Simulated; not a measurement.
# Hg2Pr2Cs2Se6, r2SCAN: a self-consistent calculation at fixed positions

Program: an electronic-structure code (development build), plane waves with its own PAW datasets. The cell is strained, with displaced atoms. It was generated, and needn't be a real material.

## Input

Lengths are in Å, energies in eV and positions fractional. Keys for the starting density, mixing and convergence are left out.

```yaml
crystal:
  lattice:
    - [4.30786, 0.001279, -0.00866]
    - [2.15161, -7.761982, 0.000329]
    - [0.022444, 0.006657, -11.146481]
  atoms:
    - { symbol: Hg, position: [0.419549, 0.086181, 0.745872] }
    - { symbol: Hg, position: [0.542784, 0.892978, 0.270919] }
    - { symbol: Pr, position: [0.988536, 0.962233, 0.996506], spin: 2.0 }
    - { symbol: Pr, position: [0.019299, 0.05683, 0.489749], spin: -2.0 }
    - { symbol: Cs, position: [0.690362, 0.523801, 0.758655] }
    - { symbol: Cs, position: [0.21691, 0.514053, 0.248231] }
    - { symbol: Se, position: [0.390724, 0.239825, 0.971902] }
    - { symbol: Se, position: [0.620607, 0.757879, 0.418921] }
    - { symbol: Se, position: [0.672453, 0.73605, 0.051726] }
    - { symbol: Se, position: [0.373195, 0.274387, 0.542015] }
    - { symbol: Se, position: [0.096939, 0.899283, 0.761894] }
    - { symbol: Se, position: [0.900183, 0.160299, 0.236803] }
kpoints:
  mp_grid: { grid: [4, 3, 2], shift: [0.0, 0.0, 0.0] }
magnetization:
  spin_polarized: true
scf:
  occupations: { method: fermi_dirac }
hamiltonian:
  pseudopotentials: { kind: paw }
  xc: r2scan
basis:
  ecutwfc: 500
```

## Result

- Free energy: -85805.6907 eV per cell, -7150.4742 eV per atom (its zero depends on the PAW datasets)
- Energy extrapolated to zero smearing: -85805.6625 eV per cell
- Valence electrons: 180
- k-points at the start of the run: 14
- Spin: collinear
- Total spin moment of the cell: about -0.2 μB

Electrons near each atom are the smooth valence density's integral over a sphere (radii in Å: Hg 1.40, Pr 1.40, Cs 1.40, Se 1.40). The spheres may overlap, only waves up to 11 Å⁻¹ are summed, and the values aren't ionic charges. The spin moments are the program's own, from other spheres that don't overlap.

| Atom | Electrons | Spin moment, μB |
|---|---|---|
| Hg 1 | 18.72 | 0.00 |
| Hg 2 | 19.21 | 0.00 |
| Pr 3 | 10.49 | 1.96 |
| Pr 4 | 10.42 | -2.08 |
| Cs 5 | 6.69 | 0.00 |
| Cs 6 | 6.72 | 0.00 |
| Se 7 | 15.00 | -0.05 |
| Se 8 | 16.10 | 0.01 |
| Se 9 | 15.18 | -0.03 |
| Se 10 | 15.16 | 0.03 |
| Se 11 | 15.35 | 0.00 |
| Se 12 | 15.03 | 0.01 |

Long-wave Fourier components of the smooth valence density, as the integral over the cell of the density times exp(-iG·r), in electrons:

| h k l | d, Å | Re | Im |
|---|---|---|---|
| 0 0 1 | 11.146 | 1.53 | -6.19 |
| 0 1 0 | 7.763 | 55.0 | -1.34 |
| 0 1 -1 | 6.374 | -16.1 | 0.34 |
| 0 1 1 | 6.367 | 17.1 | 9.79 |
| 0 0 2 | 5.573 | -10.3 | 6.87 |
| 0 1 -2 | 4.530 | -7.07 | -13.1 |
| 0 1 2 | 4.525 | -29.4 | 0.01 |
| 1 0 0 | 4.152 | -26.6 | -0.92 |
| 1 1 0 | 4.150 | -26.1 | -7.28 |
| 1 0 1 | 3.896 | 33.7 | 6.00 |
| 1 1 1 | 3.894 | -12.0 | 11.6 |
| 1 0 -1 | 3.885 | -23.4 | 4.60 |
| 1 1 -1 | 3.885 | 14.8 | 1.25 |
| 0 2 0 | 3.881 | -19.8 | -0.47 |

This state isn't known to be the ground state. An open f shell has many self-consistent states, and a run often ends in a higher one.
